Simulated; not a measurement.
# OSnBa3, r2SCAN50: a self-consistent calculation at fixed positions

Program: an electronic-structure code (development build), plane waves with its own PAW datasets. The cell is strained, with displaced atoms. It was generated, and needn't be a real material.

## Input

Lengths are in Å, energies in eV and positions fractional. Keys for the starting density, mixing and convergence are left out.

```yaml
crystal:
  lattice:
    - [5.446521, 0.032057, -0.008918]
    - [0.032057, 5.474397, 0.016612]
    - [-0.008918, 0.016612, 5.488654]
  atoms:
    - { symbol: O, position: [0.539127, 0.451734, 0.457163] }
    - { symbol: Sn, position: [0.990768, 0.022223, 0.026135] }
    - { symbol: Ba, position: [0.990551, 0.507451, 0.491936] }
    - { symbol: Ba, position: [0.45763, 0.006622, 0.479821] }
    - { symbol: Ba, position: [0.50167, 0.582826, 0.00455] }
kpoints:
  mp_grid: { grid: [2, 2, 2], shift: [0, 0, 0] }
magnetization:
  spin_polarized: false
scf:
  occupations: { method: fermi_dirac, width: 0.0956 }
hamiltonian:
  pseudopotentials: { kind: paw }
  xc: r2scan50
basis:
  ecutwfc: 500
```

## Result

The hybrid ran on the mesh above. Its free energy and density were then corrected to a 4×4×4 mesh, by adding the change that an r2SCAN run showed between the two meshes.

- Free energy: -24505.8660 eV per cell, -4901.1732 eV per atom (its zero depends on the PAW datasets)
- Valence electrons: 50
- k-points at the start of the run: 8
- Spin: not polarised

Electrons near each atom are the smooth valence density's integral over a sphere (radii in Å: O 0.95, Sn 1.40, Ba 1.40). The spheres may overlap, only waves up to 11 Å⁻¹ are summed, and the values aren't ionic charges.

| Atom | Electrons |
|---|---|
| O 1 | 5.69 |
| Sn 2 | 12.26 |
| Ba 3 | 7.36 |
| Ba 4 | 7.37 |
| Ba 5 | 7.35 |

Long-wave Fourier components of the smooth valence density, as the integral over the cell of the density times exp(-iG·r), in electrons:

| h k l | d, Å | Re | Im |
|---|---|---|---|
| 0 0 1 | 5.489 | -0.46 | -4.92 |
| 0 1 0 | 5.474 | 0.51 | 0.02 |
| 1 0 0 | 5.446 | -0.19 | 0.80 |
| 0 1 1 | 3.888 | 9.79 | 2.09 |
| 1 1 0 | 3.884 | 9.75 | -4.13 |
| 1 0 -1 | 3.872 | 9.37 | 0.10 |
| 0 1 -1 | 3.864 | 11.0 | 3.10 |
| 1 0 1 | 3.860 | 9.88 | 0.57 |
| 1 -1 0 | 3.838 | 8.93 | -0.50 |
| 1 1 1 | 3.173 | 14.0 | -4.09 |
| 1 1 -1 | 3.167 | 14.5 | 0.18 |
| 1 -1 -1 | 3.155 | 15.2 | 9.29 |
| 1 -1 1 | 3.136 | 14.0 | 5.35 |
| 0 0 2 | 2.744 | 19.3 | 0.71 |

This state isn't known to be the ground state.
